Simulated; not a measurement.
# Sm2Au4, r2SCAN: a self-consistent calculation at fixed positions

Program: an electronic-structure code (development build), plane waves with its own PAW datasets. The cell is a known structure type with other elements put in, at an estimated volume. It was generated, and needn't be a real material.

## Input

Lengths are in Å, energies in eV and positions fractional. Keys for the starting density, mixing and convergence are left out.

```yaml
crystal:
  lattice:
    - [0.0, 4.373645, 4.373645]
    - [4.373645, 0.0, 4.373645]
    - [4.373645, 4.373645, 0.0]
  atoms:
    - { symbol: Sm, position: [0.0, 0.0, 0.0] }
    - { symbol: Sm, position: [0.25, 0.25, 0.25] }
    - { symbol: Au, position: [0.625, 0.625, 0.625] }
    - { symbol: Au, position: [0.125, 0.625, 0.625] }
    - { symbol: Au, position: [0.625, 0.625, 0.125] }
    - { symbol: Au, position: [0.625, 0.125, 0.625] }
kpoints:
  mp_grid: { grid: [4, 4, 4], shift: [0.0, 0.0, 0.0] }
magnetization:
  spin_polarized: false
scf:
  occupations: { method: fermi_dirac }
  lower_state_search: "off"
hamiltonian:
  pseudopotentials: { kind: paw }
  xc: r2scan
basis:
  ecutwfc: 500
```

## Result

- Free energy: -69161.0942 eV per cell, -11526.8490 eV per atom (its zero depends on the PAW datasets)
- Energy extrapolated to zero smearing: -69160.6369 eV per cell
- Valence electrons: 108
- k-points at the start of the run: 8
- Spin: not polarised

Electrons near each atom are the smooth valence density's integral over a sphere (radii in Å: Sm 1.40, Au 1.40). The spheres may overlap, only waves up to 11 Å⁻¹ are summed, and the values aren't ionic charges.

| Atom | Electrons |
|---|---|
| Sm 1 | 13.56 |
| Sm 2 | 13.56 |
| Au 3 | 17.70 |
| Au 4 | 17.70 |
| Au 5 | 17.70 |
| Au 6 | 17.70 |

Long-wave Fourier components of the smooth valence density, as its integral over the cell times exp(-iG·r), in electrons:

| h k l | d, Å | Re | Im |
|---|---|---|---|
| 0 0 1 | 5.050 | -10.3 | 10.3 |
| 0 1 0 | 5.050 | -10.3 | 10.3 |
| 1 0 0 | 5.050 | -10.3 | 10.3 |
| 1 1 1 | 5.050 | -10.3 | -10.3 |
| 1 2 1 | 3.093 | 17.8 | 0.00 |
| 2 1 1 | 3.093 | 17.8 | 0.00 |
| 0 1 -1 | 3.093 | 17.8 | 0.00 |
| 1 0 -1 | 3.093 | 17.8 | 0.00 |
| 1 1 2 | 3.093 | 17.8 | 0.00 |
| 1 -1 0 | 3.093 | 17.8 | 0.00 |
| 0 1 2 | 2.637 | 22.3 | 22.3 |
| 0 2 1 | 2.637 | 22.3 | 22.3 |
| 1 0 2 | 2.637 | 22.3 | 22.3 |
| 1 1 -1 | 2.637 | 22.3 | -22.3 |

A later search on this cell and these settings reached a state 185 meV per atom lower, so the state above isn't the ground state.
